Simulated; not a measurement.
# YbGe2Al2, PBE: a self-consistent calculation at fixed positions

Program: an electronic-structure code (development build), plane waves with its own PAW datasets. The cell is a known structure type with other elements put in, then strained and with its atoms displaced. It was generated, and needn't be a real material.

## Input

Lengths are in Å, energies in eV and positions fractional. Keys for the starting density, mixing and convergence are left out.

```yaml
crystal:
  lattice:
    - [1.916566, 3.292833, -0.027175]
    - [-2.078763, 3.386477, -0.078027]
    - [0.088333, -0.105506, 6.89016]
  atoms:
    - { symbol: Yb, position: [0.002865, 0.000803, 0.008263] }
    - { symbol: Ge, position: [0.369631, 0.316697, 0.281344] }
    - { symbol: Ge, position: [0.673458, 0.671392, 0.744059] }
    - { symbol: Al, position: [0.342585, 0.302419, 0.644589] }
    - { symbol: Al, position: [0.684285, 0.67091, 0.364404] }
kpoints:
  mp_grid: { grid: [5, 5, 3], shift: [0.0, 0.5, 0.0] }
magnetization:
  spin_polarized: false
scf:
  occupations: { method: fermi_dirac }
  lower_state_search: "off"
hamiltonian:
  pseudopotentials: { kind: paw }
  xc: pbe
basis:
  ecutwfc: 420
```

## Result

- Free energy: -23460.9542 eV per cell, -4692.1908 eV per atom (its zero depends on the PAW datasets)
- Energy extrapolated to zero smearing: -23460.9078 eV per cell
- Valence electrons: 58
- k-points at the start of the run: 38
- Spin: not polarised

Electrons near each atom are the smooth valence density's integral over a sphere (radii in Å: Yb 1.40, Ge 1.40, Al 1.40). The spheres may overlap, only waves up to 11 Å⁻¹ are summed, and the values aren't ionic charges.

| Atom | Electrons |
|---|---|
| Yb 1 | 22.13 |
| Ge 2 | 13.52 |
| Ge 3 | 13.46 |
| Al 4 | 2.45 |
| Al 5 | 2.48 |

Long-wave Fourier components of the smooth valence density, as its integral over the cell times exp(-iG·r), in electrons:

| h k l | d, Å | Re | Im |
|---|---|---|---|
| 0 0 1 | 6.886 | 16.1 | -0.81 |
| 0 1 0 | 3.498 | 7.82 | -0.50 |
| 0 0 2 | 3.443 | -2.92 | 1.44 |
| 1 0 0 | 3.356 | 4.87 | 1.37 |
| 1 1 0 | 3.336 | 6.67 | 0.58 |
| 0 1 -1 | 3.167 | 35.3 | 2.95 |
| 0 1 1 | 3.073 | 1.11 | -0.17 |
| 1 1 -1 | 3.038 | 1.58 | 0.80 |
| 1 0 1 | 3.023 | 3.29 | 1.85 |
| 1 0 -1 | 3.010 | 33.2 | -0.37 |
| 1 1 1 | 2.967 | 33.7 | -4.41 |
| 0 1 -2 | 2.501 | 18.5 | 2.25 |
| 1 1 -2 | 2.433 | 25.4 | 1.84 |
| 1 0 2 | 2.410 | 26.1 | -5.40 |

This state isn't known to be the ground state.
